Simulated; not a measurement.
# O2Er2Se, r2SCAN: a self-consistent calculation at fixed positions

Program: an electronic-structure code (development build), plane waves with its own PAW datasets. The cell is strained, with displaced atoms. It was generated, and needn't be a real material.

## Input

Lengths are in Å, energies in eV and positions fractional. Keys for the starting density, mixing and convergence are left out.

```yaml
crystal:
  lattice:
    - [3.825427, -0.015871, -0.016313]
    - [-1.926458, 3.308818, 0.008091]
    - [-0.029008, -0.000135, 6.809201]
  atoms:
    - { symbol: O, position: [0.384383, 0.699543, 0.638501] }
    - { symbol: O, position: [0.653618, 0.296564, 0.37942] }
    - { symbol: Er, position: [0.360863, 0.702006, 0.289768] }
    - { symbol: Er, position: [0.701979, 0.36832, 0.721889] }
    - { symbol: Se, position: [0.99475, 0.997733, 0.003048] }
kpoints:
  mp_grid: { grid: [6, 5, 3], shift: [0.0, 0.5, 0.5] }
magnetization:
  spin_polarized: false
scf:
  occupations: { method: cold, width: 0.0404 }
  lower_state_search: standard
hamiltonian:
  pseudopotentials: { kind: paw }
  xc: r2scan
basis:
  ecutwfc: 500
```

## Result

- Free energy: -30817.7058 eV per cell, -6163.5412 eV per atom (its zero depends on the PAW datasets)
- Energy extrapolated to zero smearing: -30817.7075 eV per cell
- Valence electrons: 72
- k-points at the start of the run: 46
- Spin: not polarised

Electrons near each atom are the smooth valence density's integral over a sphere (radii in Å: O 0.95, Er 1.40, Se 1.40). The spheres may overlap, only waves up to 11 Å⁻¹ are summed, and the values aren't ionic charges.

| Atom | Electrons |
|---|---|
| O 1 | 5.71 |
| O 2 | 5.73 |
| Er 3 | 20.06 |
| Er 4 | 20.01 |
| Se 5 | 15.22 |

Long-wave Fourier components of the smooth valence density, as its integral over the cell times exp(-iG·r), in electrons:

| h k l | d, Å | Re | Im |
|---|---|---|---|
| 0 0 1 | 6.809 | -1.50 | 0.47 |
| 0 0 2 | 3.405 | -17.1 | 1.68 |
| 1 -1 0 | 3.322 | -9.41 | 0.53 |
| 0 1 0 | 3.301 | -6.27 | 3.47 |
| 1 0 0 | 3.298 | -9.21 | 4.03 |
| 1 -1 -1 | 2.994 | -1.02 | -1.53 |
| 1 -1 1 | 2.977 | 35.7 | 0.07 |
| 1 0 -1 | 2.977 | 37.4 | -3.81 |
| 0 1 -1 | 2.970 | -1.89 | 4.85 |
| 0 1 1 | 2.970 | 32.9 | -6.81 |
| 1 0 1 | 2.959 | -1.33 | 3.62 |
| 1 -1 -2 | 2.386 | 23.0 | 2.59 |
| 1 0 -2 | 2.378 | 16.8 | 0.39 |
| 0 1 -2 | 2.370 | 21.6 | -3.28 |

This state isn't known to be the ground state.
